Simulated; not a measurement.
# Pb2H2, revPBE: a self-consistent calculation at fixed positions

Program: an electronic-structure code (development build), plane waves with its own PAW datasets. The cell is a known structure type with other elements put in, at an estimated volume, with no exact symmetry. It was generated, and needn't be a real material.

## Input

Lengths are in Å, energies in eV and positions fractional. Keys for the starting density, mixing and convergence are left out.

```yaml
crystal:
  lattice:
    - [4.62880354, 0.01428494, -0.11048798]
    - [-2.30203142, 3.8004878, 0.24260141]
    - [-0.15577875, 0.30502402, 6.58342251]
  atoms:
    - { symbol: Pb, position: [0.329496, 0.700384, 0.080096] }
    - { symbol: Pb, position: [0.692788, 0.330341, 0.926013] }
    - { symbol: H, position: [0.313963, 0.675053, 0.341647] }
    - { symbol: H, position: [0.659874, 0.327879, 0.670598] }
kpoints:
  mp_grid: { grid: [5, 5, 3], shift: [0.0, 0.5, 0.0] }
magnetization:
  spin_polarized: false
scf:
  occupations: { method: methfessel_paxton, width: 0.0982 }
  lower_state_search: "off"
hamiltonian:
  pseudopotentials: { kind: paw }
  xc: revpbe
basis:
  ecutwfc: 420
```

## Result

- Free energy: -23863.3992 eV per cell, -5965.8498 eV per atom (its zero depends on the PAW datasets)
- Energy extrapolated to zero smearing: -23863.3992 eV per cell
- Valence electrons: 30
- k-points at the start of the run: 38
- Spin: not polarised

Electrons near each atom are the smooth valence density's integral over a sphere (radii in Å: Pb 1.40, H 0.66). The spheres may overlap, only waves up to 11 Å⁻¹ are summed, and the values aren't ionic charges.

| Atom | Electrons |
|---|---|
| Pb 1 | 12.35 |
| Pb 2 | 12.38 |
| H 3 | 0.66 |
| H 4 | 0.68 |

Long-wave Fourier components of the smooth valence density, as its integral over the cell times exp(-iG·r), in electrons:

| h k l | d, Å | Re | Im |
|---|---|---|---|
| 0 0 1 | 6.555 | 20.3 | -0.38 |
| 1 0 0 | 3.966 | -8.70 | 0.49 |
| 1 -1 0 | 3.932 | -13.6 | -0.43 |
| 0 1 0 | 3.795 | -8.08 | 0.71 |
| 1 -1 -1 | 3.515 | -16.9 | -0.83 |
| 0 1 1 | 3.429 | 2.72 | -0.21 |
| 1 0 1 | 3.407 | -14.1 | 1.16 |
| 1 0 -1 | 3.380 | 2.33 | 0.13 |
| 0 0 2 | 3.277 | 8.76 | -0.31 |
| 1 -1 1 | 3.245 | -2.56 | 0.05 |
| 0 1 -1 | 3.156 | -13.0 | 0.92 |
| 1 -1 -2 | 2.638 | -11.5 | -0.61 |
| 0 1 2 | 2.607 | 5.96 | -0.84 |
| 1 0 2 | 2.537 | -10.8 | 1.33 |

This state isn't known to be the ground state.
